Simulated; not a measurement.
# I2Co2S4, BLYP: a self-consistent calculation at fixed positions

Program: an electronic-structure code (development build), plane waves with its own PAW datasets. The cell is a known structure type with other elements put in, at an estimated volume. It was generated, and needn't be a real material.

## Input

Lengths are in Å, energies in eV and positions fractional. Keys for the starting density, mixing and convergence are left out.

```yaml
crystal:
  lattice:
    - [4.748783, 0.0, 0.0]
    - [0.0, 4.748783, 0.0]
    - [0.0, 0.0, 9.295888]
  atoms:
    - { symbol: I, position: [0.25, 0.25, 0.6975] }
    - { symbol: I, position: [0.75, 0.75, 0.3025] }
    - { symbol: Co, position: [0.25, 0.25, 0.0933], spin: 3, spin_axis: [0.44721, 0.0, 0.89443] }
    - { symbol: Co, position: [0.75, 0.75, 0.9067], spin: 3, spin_axis: [0.44721, 0.0, -0.89443] }
    - { symbol: S, position: [0.25, 0.25, 0.3488] }
    - { symbol: S, position: [0.75, 0.75, 0.6512] }
    - { symbol: S, position: [0.75, 0.25, 0.0] }
    - { symbol: S, position: [0.25, 0.75, 0.0] }
kpoints:
  mp_grid: { grid: [4, 4, 2], shift: [0.0, 0.0, 0.5] }
magnetization:
  noncollinear: true
  spin_orbit: false
scf:
  occupations: { method: fermi_dirac, width: 0.0336 }
hamiltonian:
  pseudopotentials: { kind: paw }
  xc: blyp
total_charge: 1
basis:
  ecutwfc: 420
```

## Result

- Free energy: -28959.0068 eV per cell, -3619.8759 eV per atom (its zero depends on the PAW datasets)
- Energy extrapolated to zero smearing: -28958.9981 eV per cell
- Valence electrons: 91
- k-points at the start of the run: 6
- Spin: spinor wavefunctions
- Total spin moment of the cell: about (3.5, 0.0, 0.0) μB

Electrons near each atom are the smooth valence density's integral over a sphere (radii in Å: I 1.40, Co 1.39, S 1.32). The spheres may overlap, only waves up to 11 Å⁻¹ are summed, and the values aren't ionic charges. The spin moments are the program's own, under a smooth weight round each atom that overlaps its neighbours', so an atom can show some of a neighbour's spin and they needn't add up to the total.

| Atom | Electrons | Spin moment (x, y, z), μB |
|---|---|---|
| I 1 | 14.79 | -0.14, 0.00, 0.00 |
| I 2 | 14.79 | -0.14, 0.00, 0.00 |
| Co 3 | 16.14 | 1.75, 0.00, 0.00 |
| Co 4 | 16.14 | 1.75, 0.00, 0.00 |
| S 5 | 4.83 | 0.13, 0.00, 0.00 |
| S 6 | 4.83 | 0.13, 0.00, 0.00 |
| S 7 | 5.14 | -0.03, 0.00, 0.00 |
| S 8 | 5.14 | -0.03, 0.00, 0.00 |

Long-wave Fourier components of the smooth valence density, as its integral over the cell times exp(-iG·r), in electrons:

| h k l | d, Å | Re | Im |
|---|---|---|---|
| 0 0 1 | 9.296 | 21.4 | 0.00 |
| 0 0 2 | 4.648 | -3.93 | 0.00 |
| 0 1 1 | 4.229 | 1.87 | 0.00 |
| 0 1 -1 | 4.229 | -1.87 | 0.00 |
| 1 0 1 | 4.229 | 1.87 | 0.00 |
| 1 0 -1 | 4.229 | -1.87 | 0.00 |
| 1 1 0 | 3.358 | -47.9 | 0.00 |
| 1 -1 0 | 3.358 | 47.9 | 0.00 |
| 0 1 2 | 3.322 | -31.9 | 0.00 |
| 0 1 -2 | 3.322 | 31.9 | 0.00 |
| 1 0 2 | 3.322 | -31.9 | 0.00 |
| 1 0 -2 | 3.322 | 31.9 | 0.00 |
| 1 1 1 | 3.158 | -5.76 | 0.00 |
| 1 1 -1 | 3.158 | -5.76 | 0.00 |

This state isn't known to be the ground state.
